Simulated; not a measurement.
# W, PBE with spin-orbit coupling: a self-consistent calculation at fixed positions

Program: an electronic-structure code (development build), plane waves with its own PAW datasets. The cell matches entry 9006508 of the Crystallography Open Database, at 1.009 times its volume per atom.

## Input

Lengths are in Å, energies in eV and positions fractional. Keys for the starting density, mixing and convergence are left out.

```yaml
crystal:
  lattice:
    - [-1.61692191, 1.61692191, 1.61692191]
    - [1.61692191, -1.61692191, 1.61692191]
    - [1.61692191, 1.61692191, -1.61692191]
  atoms:
    - { symbol: W, position: [0.0, 0.0, 0.0], spin: 1, spin_axis: [0.57735, 0.57735, -0.57735] }
kpoints:
  mp_grid: { grid: [8, 8, 8], shift: [0.0, 0.0, 0.0] }
magnetization:
  noncollinear: true
  spin_orbit: true
scf:
  occupations: { method: cold, width: 0.039 }
hamiltonian:
  pseudopotentials: { kind: paw_fr }
  xc: pbe
basis:
  ecutwfc: 420
```

## Result

- Free energy: -10409.4665 eV per cell, -10409.4665 eV per atom (its zero depends on the PAW datasets)
- Energy extrapolated to zero smearing: -10409.4665 eV per cell
- Valence electrons: 14
- k-points at the start of the run: 65
- Spin: spinor wavefunctions, with every site's spin moment under 0.01 μB

Electrons near each atom are the smooth valence density's integral over a sphere (radii in Å: W 1.40). The spheres may overlap, only waves up to 11 Å⁻¹ are summed, and the values aren't ionic charges.

| Atom | Electrons |
|---|---|
| W 1 | 12.50 |

Long-wave Fourier components of the smooth valence density, as its integral over the cell times exp(-iG·r), in electrons:

| h k l | d, Å | Re | Im |
|---|---|---|---|
| 0 0 1 | 2.287 | 4.95 | 0.00 |
| 0 1 0 | 2.287 | 4.95 | 0.00 |
| 0 1 -1 | 2.287 | 4.95 | 0.00 |
| 1 0 0 | 2.287 | 4.95 | 0.00 |
| 1 0 -1 | 2.287 | 4.95 | 0.00 |
| 1 -1 0 | 2.287 | 4.95 | 0.00 |
| 1 1 -1 | 1.617 | 2.27 | 0.00 |
| 1 -1 1 | 1.617 | 2.27 | 0.00 |
| 1 -1 -1 | 1.617 | 2.27 | 0.00 |
| 0 1 1 | 1.320 | 1.13 | 0.00 |
| 0 1 -2 | 1.320 | 1.13 | 0.00 |
| 0 2 -1 | 1.320 | 1.13 | 0.00 |
| 1 0 1 | 1.320 | 1.13 | 0.00 |
| 1 0 -2 | 1.320 | 1.13 | 0.00 |

This state isn't known to be the ground state.
